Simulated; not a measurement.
# Na2Cl2Nb8, r2SCAN: a self-consistent calculation at fixed positions

Program: an electronic-structure code (development build), plane waves with its own PAW datasets. The cell is disordered. It was generated, and needn't be a real material.

## Input

Lengths are in Å, energies in eV and positions fractional. Keys for the starting density, mixing and convergence are left out.

```yaml
crystal:
  lattice:
    - [5.967846, 1.226845, -0.422722]
    - [0.649545, 6.885453, -0.690845]
    - [0.698148, -0.001098, 6.301392]
  atoms:
    - { symbol: Na, position: [0.592695, 0.685198, 0.979081] }
    - { symbol: Na, position: [0.692531, 0.186454, 0.062555] }
    - { symbol: Cl, position: [0.57139, 0.908624, 0.515001] }
    - { symbol: Cl, position: [0.45571, 0.425928, 0.371329] }
    - { symbol: Nb, position: [0.784614, 0.540924, 0.508123] }
    - { symbol: Nb, position: [0.388206, 0.40514, 0.762974] }
    - { symbol: Nb, position: [0.02806, 0.406942, 0.073453] }
    - { symbol: Nb, position: [0.997255, 0.761156, 0.795727] }
    - { symbol: Nb, position: [0.243847, 0.050398, 0.785519] }
    - { symbol: Nb, position: [0.818739, 0.135543, 0.584368] }
    - { symbol: Nb, position: [0.914906, 0.817549, 0.249575] }
    - { symbol: Nb, position: [0.31702, 0.051102, 0.232066] }
kpoints:
  mp_grid: { grid: [3, 3, 3], shift: [0.0, 0.0, 0.0] }
magnetization:
  spin_polarized: false
scf:
  occupations: { method: tetrahedron }
  lower_state_search: "off"
hamiltonian:
  pseudopotentials: { kind: paw }
  xc: r2scan
basis:
  ecutwfc: 500
```

## Result

- Free energy: -41642.8067 eV per cell, -3470.2339 eV per atom (its zero depends on the PAW datasets)
- Valence electrons: 136
- k-points at the start of the run: 14
- Spin: not polarised

Electrons near each atom are the smooth valence density's integral over a sphere (radii in Å: Na 1.40, Cl 1.28, Nb 1.40). The spheres may overlap, only waves up to 11 Å⁻¹ are summed, and the values aren't ionic charges.

| Atom | Electrons |
|---|---|
| Na 1 | 8.58 |
| Na 2 | 8.59 |
| Cl 3 | 6.56 |
| Cl 4 | 6.32 |
| Nb 5 | 11.29 |
| Nb 6 | 11.29 |
| Nb 7 | 11.24 |
| Nb 8 | 11.26 |
| Nb 9 | 11.31 |
| Nb 10 | 11.34 |
| Nb 11 | 11.29 |
| Nb 12 | 11.14 |

Long-wave Fourier components of the smooth valence density, as its integral over the cell times exp(-iG·r), in electrons:

| h k l | d, Å | Re | Im |
|---|---|---|---|
| 0 1 0 | 6.600 | 4.16 | -3.17 |
| 0 0 1 | 6.300 | 3.00 | 5.82 |
| 1 0 0 | 5.818 | 5.16 | 9.40 |
| 1 1 0 | 5.215 | -8.83 | 3.27 |
| 0 1 -1 | 4.817 | -2.62 | 2.57 |
| 1 0 1 | 4.428 | 10.3 | -12.8 |
| 0 1 1 | 4.335 | -1.40 | -3.18 |
| 1 0 -1 | 4.135 | -3.49 | -10.4 |
| 1 1 -1 | 4.061 | -2.26 | -10.9 |
| 1 1 1 | 3.975 | -9.13 | 8.90 |
| 1 -1 0 | 3.828 | 10.0 | -16.5 |
| 1 -1 1 | 3.437 | -3.04 | 9.59 |
| 1 2 0 | 3.335 | 1.28 | -13.3 |
| 0 2 0 | 3.300 | 5.15 | -3.10 |

This state isn't known to be the ground state.
